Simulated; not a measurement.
# NdPd2Na, r2SCAN: a self-consistent calculation at fixed positions

Program: an electronic-structure code (development build), plane waves with its own PAW datasets. The cell is disordered. It was generated, and needn't be a real material.

## Input

Lengths are in Å, energies in eV and positions fractional. Keys for the starting density, mixing and convergence are left out.

```yaml
crystal:
  lattice:
    - [4.032715, -0.866367, -0.614618]
    - [-0.274991, 4.299741, 0.418957]
    - [0.470357, 1.052192, 5.319433]
  atoms:
    - { symbol: Nd, position: [0.438533, 0.348701, 0.079699] }
    - { symbol: Pd, position: [0.180182, 0.716159, 0.627541] }
    - { symbol: Pd, position: [0.68652, 0.814936, 0.371264] }
    - { symbol: Na, position: [0.819996, 0.0599, 0.784948] }
kpoints:
  mp_grid: { grid: [5, 5, 4], shift: [0.0, 0.0, 0.0] }
magnetization:
  spin_polarized: false
scf:
  occupations: { method: cold, width: 0.1114 }
hamiltonian:
  pseudopotentials: { kind: paw }
  xc: r2scan
basis:
  ecutwfc: 500
```

## Result

- Free energy: -22802.3103 eV per cell, -5700.5776 eV per atom (its zero depends on the PAW datasets)
- Energy extrapolated to zero smearing: -22802.2914 eV per cell
- Valence electrons: 59
- k-points at the start of the run: 51
- Spin: not polarised

Electrons near each atom are the smooth valence density's integral over a sphere (radii in Å: Nd 1.40, Pd 1.40, Na 1.40). The spheres may overlap, only waves up to 11 Å⁻¹ are summed, and the values aren't ionic charges.

| Atom | Electrons |
|---|---|
| Nd 1 | 11.55 |
| Pd 2 | 17.43 |
| Pd 3 | 17.46 |
| Na 4 | 8.55 |

Long-wave Fourier components of the smooth valence density, as its integral over the cell times exp(-iG·r), in electrons:

| h k l | d, Å | Re | Im |
|---|---|---|---|
| 0 0 1 | 5.222 | -10.6 | 2.63 |
| 0 1 0 | 4.005 | 4.38 | 16.8 |
| 1 0 0 | 4.000 | -4.45 | 3.57 |
| 0 1 1 | 3.684 | -5.50 | -21.0 |
| 1 -1 0 | 3.303 | 2.99 | 9.31 |
| 1 0 -1 | 3.212 | -14.4 | -14.3 |
| 1 -1 -1 | 3.150 | 7.76 | 11.0 |
| 1 0 1 | 3.140 | 3.51 | 12.0 |
| 0 1 -1 | 2.836 | -2.72 | -21.9 |
| 0 0 2 | 2.611 | -3.72 | -1.99 |
| 1 -1 1 | 2.533 | 5.44 | -18.2 |
| 1 1 0 | 2.515 | 3.65 | 15.3 |
| 0 1 2 | 2.513 | -8.85 | 9.79 |
| 1 1 1 | 2.414 | -2.59 | 16.9 |

This state isn't known to be the ground state.
